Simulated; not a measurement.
# Ag2FePbS4, r2SCAN: a self-consistent calculation at fixed positions

Program: an electronic-structure code (development build), plane waves with its own PAW datasets. The cell is a known structure type with other elements put in, then strained and with its atoms displaced. It was generated, and needn't be a real material.

## Input

Lengths are in Å, energies in eV and positions fractional. Keys for the starting density, mixing and convergence are left out.

```yaml
crystal:
  lattice:
    - [0.031884, 5.802594, -0.144441]
    - [5.583832, 0.031884, -0.04624]
    - [2.853364, 3.059387, -5.686865]
  atoms:
    - { symbol: Ag, position: [0.751574, 0.227738, 0.529129] }
    - { symbol: Ag, position: [0.221184, 0.825615, 0.515283] }
    - { symbol: Fe, position: [0.005569, 0.075151, 0.939885] }
    - { symbol: Pb, position: [0.517054, 0.491841, 0.976391] }
    - { symbol: S, position: [0.727775, 0.630317, 0.251403] }
    - { symbol: S, position: [0.426825, 0.906965, 0.648779] }
    - { symbol: S, position: [0.126071, 0.119635, 0.241594] }
    - { symbol: S, position: [0.840732, 0.345294, 0.751623] }
kpoints:
  mp_grid: { grid: [4, 4, 3], shift: [0.0, 0.0, 0.5] }
magnetization:
  spin_polarized: true
scf:
  occupations: { method: methfessel_paxton, width: 0.0486 }
hamiltonian:
  pseudopotentials: { kind: paw }
  xc: r2scan
basis:
  ecutwfc: 500
```

## Result

- Free energy: -35235.2804 eV per cell, -4404.4100 eV per atom (its zero depends on the PAW datasets)
- Energy extrapolated to zero smearing: -35235.2804 eV per cell
- Valence electrons: 92
- k-points at the start of the run: 26
- Spin: collinear
- Total spin moment of the cell: about 4.0 μB

Electrons near each atom are the smooth valence density's integral over a sphere (radii in Å: Ag 1.40, Fe 1.40, Pb 1.40, S 1.32). The spheres may overlap, only waves up to 11 Å⁻¹ are summed, and the values aren't ionic charges. The spin moments are the program's own, from other spheres that don't overlap.

| Atom | Electrons | Spin moment, μB |
|---|---|---|
| Ag 1 | 18.57 | 0.05 |
| Ag 2 | 18.57 | 0.00 |
| Fe 3 | 15.21 | 3.31 |
| Pb 4 | 12.17 | -0.02 |
| S 5 | 5.26 | 0.10 |
| S 6 | 5.93 | 0.01 |
| S 7 | 5.52 | 0.02 |
| S 8 | 5.88 | 0.06 |

Long-wave Fourier components of the smooth valence density, as its integral over the cell times exp(-iG·r), in electrons:

| h k l | d, Å | Re | Im |
|---|---|---|---|
| 0 0 1 | 5.586 | -11.2 | 10.5 |
| 1 0 1 | 5.254 | -0.55 | 2.10 |
| 1 0 0 | 5.043 | 7.07 | 4.03 |
| 0 1 1 | 5.026 | -4.94 | -2.19 |
| 0 1 0 | 4.962 | 12.6 | -9.31 |
| 1 1 1 | 4.043 | -5.90 | 9.78 |
| 1 -1 0 | 4.000 | -6.22 | -4.81 |
| 1 1 2 | 3.350 | 43.1 | 6.13 |
| 1 -1 1 | 3.288 | 40.0 | -0.05 |
| 1 -1 -1 | 3.217 | 45.9 | 18.3 |
| 1 0 2 | 3.207 | 1.55 | 4.70 |
| 1 1 0 | 3.205 | 41.7 | -18.7 |
| 0 1 2 | 3.121 | 11.0 | -2.65 |
| 0 1 -1 | 3.075 | -11.4 | -8.76 |

This state isn't known to be the ground state.
